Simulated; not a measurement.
# RuSc, a composed functional: a self-consistent calculation at fixed positions

Program: an electronic-structure code (development build), plane waves with its own PAW datasets. The cell is a known structure type with other elements put in, then strained and with its atoms displaced. It was generated, and needn't be a real material.

## Input

Lengths are in Å, energies in eV and positions fractional. Keys for the starting density, mixing and convergence are left out.

```yaml
crystal:
  lattice:
    - [3.238049, 0.011546, 0.016698]
    - [0.011546, 3.276551, -0.001814]
    - [0.016698, -0.001814, 3.248115]
  atoms:
    - { symbol: Ru, position: [0.460106, 0.582752, 0.491735] }
    - { symbol: Sc, position: [0.923716, 0.01869, 0.042851] }
kpoints:
  mp_grid: { grid: [6, 6, 6], shift: [0.5, 0.0, 0.0] }
magnetization:
  spin_polarized: false
scf:
  occupations: { method: fermi_dirac }
  lower_state_search: "off"
hamiltonian:
  pseudopotentials: { kind: paw }
  xc: { exchange: rpbe, correlation: lyp }
basis:
  ecutwfc: 420
```

## Result

- Free energy: -8025.3243 eV per cell, -4012.6622 eV per atom (its zero depends on the PAW datasets)
- Energy extrapolated to zero smearing: -8025.3019 eV per cell
- Valence electrons: 27
- k-points at the start of the run: 108
- Spin: not polarised

Electrons near each atom are the smooth valence density's integral over a sphere (radii in Å: Ru 1.40, Sc 1.40). The spheres may overlap, only waves up to 11 Å⁻¹ are summed, and the values aren't ionic charges.

| Atom | Electrons |
|---|---|
| Ru 1 | 15.19 |
| Sc 2 | 9.85 |

Long-wave Fourier components of the smooth valence density, as its integral over the cell times exp(-iG·r), in electrons:

| h k l | d, Å | Re | Im |
|---|---|---|---|
| 0 1 0 | 3.276 | -2.29 | 4.44 |
| 0 0 1 | 3.248 | -3.85 | -2.38 |
| 1 0 0 | 3.238 | -4.08 | 0.56 |
| 1 1 0 | 2.311 | 11.5 | -0.20 |
| 0 1 -1 | 2.308 | 10.9 | -3.16 |
| 0 1 1 | 2.305 | 10.9 | -5.08 |
| 1 0 1 | 2.305 | 11.7 | 3.17 |
| 1 -1 0 | 2.295 | 9.15 | 7.72 |
| 1 0 -1 | 2.281 | 10.5 | 4.67 |
| 1 1 1 | 1.889 | -1.34 | 1.46 |
| 1 -1 1 | 1.881 | 0.02 | -2.58 |
| 1 1 -1 | 1.877 | -1.86 | 3.81 |
| 1 -1 -1 | 1.867 | -1.44 | -0.54 |
| 0 2 0 | 1.638 | 4.76 | -3.98 |

This state isn't known to be the ground state.
